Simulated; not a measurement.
# CeS, PBE: a self-consistent calculation at fixed positions

Program: an electronic-structure code (development build), plane waves with its own PAW datasets. The cell is strained, with displaced atoms. It was generated, and needn't be a real material.

## Input

Lengths are in Å, energies in eV and positions fractional. Keys for the starting density, mixing and convergence are left out.

```yaml
crystal:
  lattice:
    - [-0.042341, 2.926085, 2.932067]
    - [2.893603, -0.029089, 2.918815]
    - [2.908771, 2.928001, -0.044257]
  atoms:
    - { symbol: Ce, position: [0.006775, 0.985431, 0.005349] }
    - { symbol: S, position: [0.496877, 0.505363, 0.486437] }
kpoints:
  mp_grid: { grid: [5, 5, 5], shift: [0.0, 0.0, 0.0] }
magnetization:
  spin_polarized: false
scf:
  occupations: { method: fermi_dirac }
  lower_state_search: "off"
hamiltonian:
  pseudopotentials: { kind: paw }
  xc: pbe
basis:
  ecutwfc: 420
```

## Result

- Free energy: -7481.7449 eV per cell, -3740.8725 eV per atom (its zero depends on the PAW datasets)
- Energy extrapolated to zero smearing: -7481.6348 eV per cell
- Valence electrons: 18
- k-points at the start of the run: 63
- Spin: not polarised

Electrons near each atom are the smooth valence density's integral over a sphere (radii in Å: Ce 1.40, S 1.32). The spheres may overlap, only waves up to 11 Å⁻¹ are summed, and the values aren't ionic charges.

| Atom | Electrons |
|---|---|
| Ce 1 | 9.32 |
| S 2 | 5.40 |

Long-wave Fourier components of the smooth valence density, as its integral over the cell times exp(-iG·r), in electrons:

| h k l | d, Å | Re | Im |
|---|---|---|---|
| 0 0 1 | 3.415 | 2.35 | -0.47 |
| 1 0 0 | 3.412 | 2.34 | -0.30 |
| 0 1 0 | 3.391 | 2.30 | 0.62 |
| 1 1 1 | 3.347 | 2.29 | -0.14 |
| 1 1 0 | 2.947 | 6.99 | 0.18 |
| 1 0 1 | 2.941 | 6.94 | -0.07 |
| 0 1 1 | 2.922 | 6.87 | 0.38 |
| 1 0 -1 | 2.096 | 2.87 | -0.08 |
| 0 1 -1 | 2.093 | 2.84 | 0.11 |
| 1 -1 0 | 2.083 | 2.78 | -0.19 |
| 2 1 1 | 2.071 | 2.74 | 0.04 |
| 1 1 2 | 2.063 | 2.68 | 0.12 |
| 1 2 1 | 2.055 | 2.64 | 0.22 |
| 1 1 -1 | 1.789 | 0.47 | 0.11 |

This state isn't known to be the ground state.
